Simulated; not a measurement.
# Cu2Si2Gd, PBE: a self-consistent calculation at fixed positions

Program: an electronic-structure code (development build), plane waves with its own PAW datasets. The cell matches entry 1537732 of the Crystallography Open Database, at 0.983 times its volume per atom.

## Input

Lengths are in Å, energies in eV and positions fractional. Keys for the starting density, mixing and convergence are left out.

```yaml
crystal:
  lattice:
    - [-1.95001743, 1.95001743, 4.96851714]
    - [1.95001743, -1.95001743, 4.96851714]
    - [1.95001743, 1.95001743, -4.96851714]
  atoms:
    - { symbol: Cu, position: [0.75, 0.25, 0.5] }
    - { symbol: Cu, position: [0.25, 0.75, 0.5] }
    - { symbol: Si, position: [0.368, 0.368, 0.0] }
    - { symbol: Si, position: [0.632, 0.632, 0.0] }
    - { symbol: Gd, position: [0.0, 0.0, 0.0] }
kpoints:
  mp_grid: { grid: [5, 5, 6], shift: [0.5, 0.5, 0.5] }
magnetization:
  spin_polarized: true
scf:
  occupations: { method: fermi_dirac }
hamiltonian:
  pseudopotentials: { kind: paw }
  xc: pbe
basis:
  ecutwfc: 420
```

## Result

- Free energy: -23856.7328 eV per cell, -4771.3466 eV per atom (its zero depends on the PAW datasets)
- Energy extrapolated to zero smearing: -23856.7097 eV per cell
- Valence electrons: 64
- k-points at the start of the run: 45
- Spin: collinear
- Total spin moment of the cell: about 7.0 μB

Electrons near each atom are the smooth valence density's integral over a sphere (radii in Å: Cu 1.40, Si 1.40, Gd 1.40). The spheres may overlap, only waves up to 11 Å⁻¹ are summed, and the values aren't ionic charges. The spin moments are the program's own, from other spheres that don't overlap.

| Atom | Electrons | Spin moment, μB |
|---|---|---|
| Cu 1 | 19.15 | -0.01 |
| Cu 2 | 19.15 | -0.01 |
| Si 3 | 3.75 | -0.02 |
| Si 4 | 3.75 | -0.02 |
| Gd 5 | 15.81 | 6.96 |

Long-wave Fourier components of the smooth valence density, as its integral over the cell times exp(-iG·r), in electrons:

| h k l | d, Å | Re | Im |
|---|---|---|---|
| 1 1 -1 | 4.968 | -20.3 | 0.00 |
| 0 1 -1 | 3.630 | 9.76 | 0.00 |
| 0 1 0 | 3.630 | 9.76 | 0.00 |
| 1 0 0 | 3.630 | 9.76 | 0.00 |
| 1 0 -1 | 3.630 | 9.76 | 0.00 |
| 0 0 1 | 2.758 | -16.7 | 0.00 |
| 1 -1 0 | 2.758 | -16.7 | 0.00 |
| 1 2 -2 | 2.525 | 9.70 | 0.00 |
| 1 2 -1 | 2.525 | 9.70 | 0.00 |
| 2 1 -1 | 2.525 | 9.70 | 0.00 |
| 2 1 -2 | 2.525 | 9.70 | 0.00 |
| 2 2 -2 | 2.484 | 33.8 | 0.00 |
| 1 1 0 | 2.411 | 34.1 | 0.00 |
| 0 2 -1 | 2.411 | 34.1 | 0.00 |

This state isn't known to be the ground state.
